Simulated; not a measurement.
# Hg4F8Ag, LDA: a self-consistent calculation at fixed positions

Program: an electronic-structure code (development build), plane waves with its own PAW datasets. The cell is a crystal's, with a point defect. It was generated, and needn't be a real material.

## Input

Lengths are in Å, energies in eV and positions fractional. Keys for the starting density, mixing and convergence are left out.

```yaml
crystal:
  lattice:
    - [-3.019377, -0.123008, 2.897659]
    - [2.756882, -5.866235, 2.881179]
    - [3.17361, 6.036947, 2.805876]
  atoms:
    - { symbol: Hg, position: [0.005287, 0.00184, 0.996747] }
    - { symbol: Hg, position: [0.999747, 0.509431, 0.505368] }
    - { symbol: Hg, position: [0.511426, 0.989555, 0.49725] }
    - { symbol: Hg, position: [0.48471, 0.496065, 0.992852] }
    - { symbol: F, position: [0.008102, 0.122973, 0.376869] }
    - { symbol: F, position: [0.000295, 0.615865, 0.867221] }
    - { symbol: F, position: [0.50334, 0.132347, 0.877439] }
    - { symbol: F, position: [0.498724, 0.616085, 0.379011] }
    - { symbol: F, position: [0.013892, 0.377215, 0.118482] }
    - { symbol: F, position: [0.994142, 0.874446, 0.619604] }
    - { symbol: F, position: [0.501518, 0.367928, 0.631534] }
    - { symbol: F, position: [0.508463, 0.870409, 0.126366] }
    - { symbol: Ag, position: [0.006394, 0.279996, 0.86737] }
kpoints:
  mp_grid: { grid: [4, 3, 3], shift: [0.5, 0.0, 0.5] }
magnetization:
  spin_polarized: false
scf:
  occupations: { method: gaussian, width: 0.2264 }
  lower_state_search: "off"
hamiltonian:
  pseudopotentials: { kind: paw }
  xc: lda
basis:
  ecutwfc: 420
```

## Result

- Free energy: -67887.7346 eV per cell, -5222.1334 eV per atom (its zero depends on the PAW datasets)
- Energy extrapolated to zero smearing: -67887.7171 eV per cell
- Valence electrons: 155
- k-points at the start of the run: 18
- Spin: not polarised

Electrons near each atom are the smooth valence density's integral over a sphere (radii in Å: Hg 1.40, F 0.96, Ag 1.40). The spheres may overlap, only waves up to 11 Å⁻¹ are summed, and the values aren't ionic charges.

| Atom | Electrons |
|---|---|
| Hg 1 | 18.33 |
| Hg 2 | 18.20 |
| Hg 3 | 18.21 |
| Hg 4 | 18.44 |
| F 5 | 6.55 |
| F 6 | 6.59 |
| F 7 | 6.62 |
| F 8 | 6.56 |
| F 9 | 6.82 |
| F 10 | 6.57 |
| F 11 | 6.56 |
| F 12 | 6.55 |
| Ag 13 | 18.87 |

Long-wave Fourier components of the smooth valence density, as its integral over the cell times exp(-iG·r), in electrons:

| h k l | d, Å | Re | Im |
|---|---|---|---|
| 0 0 1 | 6.879 | 11.4 | 14.8 |
| 0 1 0 | 6.631 | -3.88 | -16.0 |
| 0 1 -1 | 5.940 | -15.5 | -10.2 |
| 1 0 0 | 4.176 | 15.0 | -1.64 |
| 0 1 1 | 4.102 | 9.05 | -16.7 |
| 1 0 -1 | 3.680 | 9.37 | -14.3 |
| 0 1 -2 | 3.623 | -13.6 | 4.84 |
| 1 -1 0 | 3.534 | -0.97 | 15.7 |
| 1 1 0 | 3.534 | -3.84 | -10.6 |
| 0 2 -1 | 3.513 | -5.08 | 13.2 |
| 1 1 -1 | 3.512 | 43.0 | -7.23 |
| 1 0 1 | 3.469 | 8.83 | 7.45 |
| 0 0 2 | 3.439 | 53.9 | 15.1 |
| 1 -1 1 | 3.328 | 42.5 | 7.77 |

This state isn't known to be the ground state.
